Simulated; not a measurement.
# K2Ce2S2, PBE: a self-consistent calculation at fixed positions

Program: an electronic-structure code (development build), plane waves with its own PAW datasets. The cell is a known structure type with other elements put in, then strained and with its atoms displaced. It was generated, and needn't be a real material.

## Input

Lengths are in Å, energies in eV and positions fractional. Keys for the starting density, mixing and convergence are left out.

```yaml
crystal:
  lattice:
    - [2.881142, 5.094491, -0.017724]
    - [-2.879173, 5.093354, -0.082817]
    - [0.106902, -0.095332, 9.365821]
  atoms:
    - { symbol: K, position: [0.974675, 0.010509, 0.000296] }
    - { symbol: K, position: [0.010398, 0.999008, 0.495372] }
    - { symbol: Ce, position: [0.686859, 0.650035, 0.251694] }
    - { symbol: Ce, position: [0.342121, 0.327973, 0.746172] }
    - { symbol: S, position: [0.332336, 0.339094, 0.25601] }
    - { symbol: S, position: [0.664059, 0.68241, 0.74432] }
kpoints:
  mp_grid: { grid: [4, 4, 2], shift: [0.0, 0.5, 0.5] }
magnetization:
  spin_polarized: false
scf:
  occupations: { method: fermi_dirac }
  lower_state_search: "off"
hamiltonian:
  pseudopotentials: { kind: paw }
  xc: pbe
basis:
  ecutwfc: 420
```

## Result

- Free energy: -18031.3859 eV per cell, -3005.2310 eV per atom (its zero depends on the PAW datasets)
- Energy extrapolated to zero smearing: -18030.8838 eV per cell
- Valence electrons: 54
- k-points at the start of the run: 16
- Spin: not polarised

Electrons near each atom are the smooth valence density's integral over a sphere (radii in Å: K 1.40, Ce 1.40, S 1.32). The spheres may overlap, only waves up to 11 Å⁻¹ are summed, and the values aren't ionic charges.

| Atom | Electrons |
|---|---|
| K 1 | 7.82 |
| K 2 | 7.82 |
| Ce 3 | 9.23 |
| Ce 4 | 9.23 |
| S 5 | 5.07 |
| S 6 | 5.07 |

Long-wave Fourier components of the smooth valence density, as its integral over the cell times exp(-iG·r), in electrons:

| h k l | d, Å | Re | Im |
|---|---|---|---|
| 0 0 1 | 9.363 | -0.77 | -0.26 |
| 1 1 0 | 5.093 | 0.81 | 0.69 |
| 1 0 0 | 5.015 | 1.52 | 1.29 |
| 0 1 0 | 5.012 | 0.89 | -0.72 |
| 0 0 2 | 4.681 | -10.7 | 0.18 |
| 1 1 -1 | 4.512 | 5.70 | 1.24 |
| 0 1 -1 | 4.474 | -4.56 | -1.59 |
| 1 0 1 | 4.439 | 5.61 | 0.06 |
| 1 1 1 | 4.437 | -5.01 | 0.54 |
| 1 0 -1 | 4.403 | -5.11 | 3.01 |
| 0 1 1 | 4.365 | 4.90 | 0.80 |
| 1 1 -2 | 3.482 | 20.5 | -0.52 |
| 0 1 -2 | 3.473 | 20.3 | -0.47 |
| 1 0 2 | 3.439 | 19.7 | 0.47 |

This state isn't known to be the ground state.
